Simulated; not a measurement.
# CdNCr3, r2SCAN: a self-consistent calculation at fixed positions

Program: an electronic-structure code (development build), plane waves with its own PAW datasets. The cell is a known structure type with other elements put in, at an estimated volume. It was generated, and needn't be a real material.

## Input

Lengths are in Å, energies in eV and positions fractional. Keys for the starting density, mixing and convergence are left out.

```yaml
crystal:
  lattice:
    - [4.08595715, 0.0, 0.0]
    - [0.0, 4.08595715, 0.0]
    - [0.0, 0.0, 4.08595715]
  atoms:
    - { symbol: Cd, position: [0.0, 0.0, 0.0] }
    - { symbol: "N", position: [0.5, 0.5, 0.5] }
    - { symbol: Cr, position: [0.0, 0.5, 0.5] }
    - { symbol: Cr, position: [0.5, 0.0, 0.5] }
    - { symbol: Cr, position: [0.5, 0.5, 0.0] }
kpoints:
  mp_grid: { grid: [5, 5, 5], shift: [0.0, 0.0, 0.0] }
magnetization:
  spin_polarized: false
scf:
  occupations: { method: fermi_dirac }
  lower_state_search: "off"
hamiltonian:
  pseudopotentials: { kind: paw }
  xc: r2scan
basis:
  ecutwfc: 500
```

## Result

- Free energy: -18799.3371 eV per cell, -3759.8674 eV per atom (its zero depends on the PAW datasets)
- Energy extrapolated to zero smearing: -18799.2293 eV per cell
- Valence electrons: 67
- k-points at the start of the run: 10
- Spin: not polarised

Electrons near each atom are the smooth valence density's integral over a sphere (radii in Å: Cd 1.40, N 1.02, Cr 1.40). The spheres may overlap, only waves up to 11 Å⁻¹ are summed, and the values aren't ionic charges.

| Atom | Electrons |
|---|---|
| Cd 1 | 18.96 |
| N 2 | 5.04 |
| Cr 3 | 13.45 |
| Cr 4 | 13.45 |
| Cr 5 | 13.45 |

Long-wave Fourier components of the smooth valence density, as its integral over the cell times exp(-iG·r), in electrons:

| h k l | d, Å | Re | Im |
|---|---|---|---|
| 0 0 1 | 4.086 | 0.88 | 0.00 |
| 0 1 0 | 4.086 | 0.88 | 0.00 |
| 1 0 0 | 4.086 | 0.88 | 0.00 |
| 0 1 1 | 2.889 | 7.22 | 0.00 |
| 0 1 -1 | 2.889 | 7.22 | 0.00 |
| 1 0 1 | 2.889 | 7.22 | 0.00 |
| 1 0 -1 | 2.889 | 7.22 | 0.00 |
| 1 1 0 | 2.889 | 7.22 | 0.00 |
| 1 -1 0 | 2.889 | 7.22 | 0.00 |
| 1 1 1 | 2.359 | 31.5 | 0.00 |
| 1 1 -1 | 2.359 | 31.5 | 0.00 |
| 1 -1 1 | 2.359 | 31.5 | 0.00 |
| 1 -1 -1 | 2.359 | 31.5 | 0.00 |
| 0 0 2 | 2.043 | 31.8 | 0.00 |

This state isn't known to be the ground state.
